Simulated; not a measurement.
# Bi4S2O10, r2SCAN: a self-consistent calculation at fixed positions

Program: an electronic-structure code (development build), plane waves with its own PAW datasets. The cell is a known structure type with other elements put in, at an estimated volume. It was generated, and needn't be a real material.

## Input

Lengths are in Å, energies in eV and positions fractional. Keys for the starting density, mixing and convergence are left out.

```yaml
crystal:
  lattice:
    - [0.0, 5.765608, 0.0]
    - [6.966186, -2.882804, 0.0]
    - [3.132178, 0.0, -6.441888]
  atoms:
    - { symbol: Bi, position: [0.1466, 0.2932, 0.895] }
    - { symbol: Bi, position: [0.8534, 0.7068, 0.105] }
    - { symbol: Bi, position: [0.5258, 0.0516, 0.7285] }
    - { symbol: Bi, position: [0.4742, 0.9484, 0.2715] }
    - { symbol: S, position: [0.829, 0.658, 0.656] }
    - { symbol: S, position: [0.171, 0.342, 0.344] }
    - { symbol: O, position: [0.111, 0.222, 0.571] }
    - { symbol: O, position: [0.889, 0.778, 0.429] }
    - { symbol: O, position: [0.066, 0.71, 0.749] }
    - { symbol: O, position: [0.356, 0.29, 0.251] }
    - { symbol: O, position: [0.934, 0.29, 0.251] }
    - { symbol: O, position: [0.644, 0.71, 0.749] }
    - { symbol: O, position: [0.713, 0.426, 0.716] }
    - { symbol: O, position: [0.287, 0.574, 0.284] }
    - { symbol: O, position: [0.246, 0.0, 0.0] }
    - { symbol: O, position: [0.754, 0.0, 0.0] }
kpoints:
  mp_grid: { grid: [4, 3, 3], shift: [0.5, 0.0, 0.5] }
magnetization:
  spin_polarized: false
scf:
  occupations: { method: fermi_dirac }
  lower_state_search: "off"
hamiltonian:
  pseudopotentials: { kind: paw }
  xc: r2scan
basis:
  ecutwfc: 500
```

## Result

- Free energy: -57131.4609 eV per cell, -3570.7163 eV per atom (its zero depends on the PAW datasets)
- Energy extrapolated to zero smearing: -57131.3259 eV per cell
- Valence electrons: 132
- k-points at the start of the run: 18
- Spin: not polarised

Electrons near each atom are the smooth valence density's integral over a sphere (radii in Å: Bi 1.40, S 1.32, O 0.95). The spheres may overlap, only waves up to 11 Å⁻¹ are summed, and the values aren't ionic charges.

| Atom | Electrons |
|---|---|
| Bi 1 | 12.53 |
| Bi 2 | 12.53 |
| Bi 3 | 12.57 |
| Bi 4 | 12.57 |
| S 5 | 9.95 |
| S 6 | 9.95 |
| O 7 | 5.96 |
| O 8 | 5.96 |
| O 9 | 5.90 |
| O 10 | 5.90 |
| O 11 | 5.90 |
| O 12 | 5.90 |
| O 13 | 5.96 |
| O 14 | 5.96 |
| O 15 | 5.63 |
| O 16 | 5.63 |

Long-wave Fourier components of the smooth valence density, as its integral over the cell times exp(-iG·r), in electrons:

| h k l | d, Å | Re | Im |
|---|---|---|---|
| 0 0 1 | 6.442 | 9.72 | 0.00 |
| 0 1 0 | 6.265 | 9.41 | 0.00 |
| 0 1 1 | 5.986 | 9.77 | 0.00 |
| 1 0 0 | 5.238 | 4.47 | 0.00 |
| 1 -1 0 | 5.238 | 4.47 | 0.00 |
| 1 0 1 | 4.485 | -5.10 | 0.00 |
| 1 -1 -1 | 4.485 | -5.10 | 0.00 |
| 0 1 -1 | 3.747 | 3.53 | 0.00 |
| 1 0 -1 | 3.743 | 12.7 | 0.00 |
| 1 -1 1 | 3.743 | 12.7 | 0.00 |
| 0 1 2 | 3.568 | 18.1 | 0.00 |
| 1 1 1 | 3.558 | 0.48 | 0.00 |
| 1 -2 -1 | 3.558 | 0.48 | 0.00 |
| 0 2 1 | 3.478 | 16.4 | 0.00 |

This state isn't known to be the ground state.
